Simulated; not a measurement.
# GaScNi2, a composed functional: a self-consistent calculation at fixed positions

Program: an electronic-structure code (development build), plane waves with its own PAW datasets. The cell is a known structure type with other elements put in, then strained and with its atoms displaced. It was generated, and needn't be a real material.

## Input

Lengths are in Å, energies in eV and positions fractional. Keys for the starting density, mixing and convergence are left out.

```yaml
crystal:
  lattice:
    - [-0.009629, 3.069244, 3.037553]
    - [3.044362, -0.007602, 3.035526]
    - [3.012534, 3.035389, 0.024226]
  atoms:
    - { symbol: Ga, position: [0.009556, 0.988253, 0.996024] }
    - { symbol: Sc, position: [0.496811, 0.519766, 0.500999] }
    - { symbol: Ni, position: [0.234267, 0.237229, 0.274957] }
    - { symbol: Ni, position: [0.741213, 0.774082, 0.743929] }
kpoints:
  mp_grid: { grid: [5, 5, 5], shift: [0.0, 0.0, 0.5] }
magnetization:
  spin_polarized: false
scf:
  occupations: { method: fermi_dirac }
  lower_state_search: "off"
hamiltonian:
  pseudopotentials: { kind: paw }
  xc: { exchange: { slater: 0.48, b88: 0.52 }, correlation: lda }
basis:
  ecutwfc: 420
```

## Result

- Free energy: -17554.9990 eV per cell, -4388.7498 eV per atom (its zero depends on the PAW datasets)
- Energy extrapolated to zero smearing: -17554.9609 eV per cell
- Valence electrons: 60
- k-points at the start of the run: 63
- Spin: not polarised

Electrons near each atom are the smooth valence density's integral over a sphere (radii in Å: Ga 1.40, Sc 1.40, Ni 1.38). The spheres may overlap, only waves up to 11 Å⁻¹ are summed, and the values aren't ionic charges.

| Atom | Electrons |
|---|---|
| Ga 1 | 12.29 |
| Sc 2 | 9.88 |
| Ni 3 | 17.73 |
| Ni 4 | 17.73 |

Long-wave Fourier components of the smooth valence density, as the integral over the cell of the density times exp(-iG·r), in electrons:

| h k l | d, Å | Re | Im |
|---|---|---|---|
| 1 0 0 | 3.525 | 3.30 | -0.69 |
| 0 1 0 | 3.522 | 6.10 | 1.51 |
| 1 1 1 | 3.510 | 1.53 | 1.20 |
| 0 0 1 | 3.473 | -0.17 | 0.46 |
| 1 0 1 | 3.056 | -11.8 | -0.72 |
| 0 1 1 | 3.033 | -11.9 | 2.68 |
| 1 1 0 | 3.024 | -11.6 | -1.68 |
| 1 -1 0 | 2.167 | 33.9 | 2.16 |
| 2 1 1 | 2.159 | 34.0 | 0.76 |
| 1 2 1 | 2.150 | 33.5 | -1.38 |
| 0 1 -1 | 2.140 | 33.3 | 0.35 |
| 1 1 2 | 2.138 | 33.7 | -1.76 |
| 1 0 -1 | 2.134 | 33.4 | 2.49 |
| 2 0 1 | 1.850 | 3.90 | -0.65 |

This state isn't known to be the ground state. Spin polarisation was switched off, and a magnetic state may lie much lower.
